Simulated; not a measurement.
# Rh2Ge2Sm, a composed functional: a self-consistent calculation at fixed positions

Program: an electronic-structure code (development build), plane waves with its own PAW datasets. The cell is strained, with displaced atoms. It was generated, and needn't be a real material.

## Input

Lengths are in Å, energies in eV and positions fractional. Keys for the starting density, mixing and convergence are left out.

```yaml
crystal:
  lattice:
    - [0.012642, 4.118577, 0.05638]
    - [4.111447, 0.012642, 0.038377]
    - [2.013817, 1.994759, -5.086609]
  atoms:
    - { symbol: Rh, position: [0.75527, 0.279569, 0.509444], spin: 1.0 }
    - { symbol: Rh, position: [0.206816, 0.710845, 0.518167], spin: -1.0 }
    - { symbol: Ge, position: [0.394938, 0.377412, 0.267381] }
    - { symbol: Ge, position: [0.702158, 0.604653, 0.77333] }
    - { symbol: Sm, position: [0.98298, 0.988302, 0.968182], spin: 5.0 }
kpoints:
  mp_grid: { grid: [3, 3, 2], shift: [0, 0, 0] }
magnetization:
  spin_polarized: true
scf:
  occupations: { method: fermi_dirac }
hamiltonian:
  pseudopotentials: { kind: paw }
  xc:
    exchange: pbe
    correlation: pbe
    exx: { coeff: 0.376, omega: 0.304 }
basis:
  ecutwfc: 420
```

## Result

The hybrid ran on the mesh above. Its free energy and density were then corrected to a 5×5×4 mesh, by adding the change that a PBE run showed between the two meshes.

- Free energy: -29654.7718 eV per cell, -5930.9544 eV per atom (its zero depends on the PAW datasets)
- Valence electrons: 78
- k-points at the start of the run: 10
- Spin: collinear
- Total spin moment of the cell: about 5.4 μB

Electrons near each atom are the smooth valence density's integral over a sphere (radii in Å: Rh 1.40, Ge 1.40, Sm 1.40). The spheres may overlap, only waves up to 11 Å⁻¹ are summed, and the values aren't ionic charges. The spin moments are the program's own, from other spheres that don't overlap.

| Atom | Electrons | Spin moment, μB |
|---|---|---|
| Rh 1 | 16.65 | 0.07 |
| Rh 2 | 16.85 | 0.06 |
| Ge 3 | 13.49 | -0.01 |
| Ge 4 | 13.95 | 0.00 |
| Sm 5 | 13.62 | 5.04 |

Long-wave Fourier components of the smooth valence density, as its integral over the cell times exp(-iG·r), in electrons:

| h k l | d, Å | Re | Im |
|---|---|---|---|
| 0 0 1 | 5.132 | -16.1 | 4.93 |
| 1 0 0 | 3.858 | 2.51 | 5.39 |
| 0 1 0 | 3.841 | -11.5 | -0.29 |
| 0 1 1 | 3.792 | 0.30 | 3.59 |
| 1 0 1 | 3.786 | -9.67 | 10.7 |
| 1 1 1 | 2.917 | 5.42 | -5.17 |
| 1 -1 0 | 2.901 | 4.58 | -8.12 |
| 1 0 -1 | 2.668 | 18.5 | -4.00 |
| 0 1 -1 | 2.654 | 23.3 | 1.71 |
| 0 1 2 | 2.606 | 16.2 | 1.23 |
| 1 0 2 | 2.597 | 16.2 | -1.62 |
| 1 1 0 | 2.573 | 22.3 | 4.39 |
| 0 0 2 | 2.566 | 7.62 | 4.06 |
| 1 -1 -1 | 2.532 | 21.0 | 3.00 |

This state isn't known to be the ground state. An open f shell has many self-consistent states, and a run often ends in a higher one.
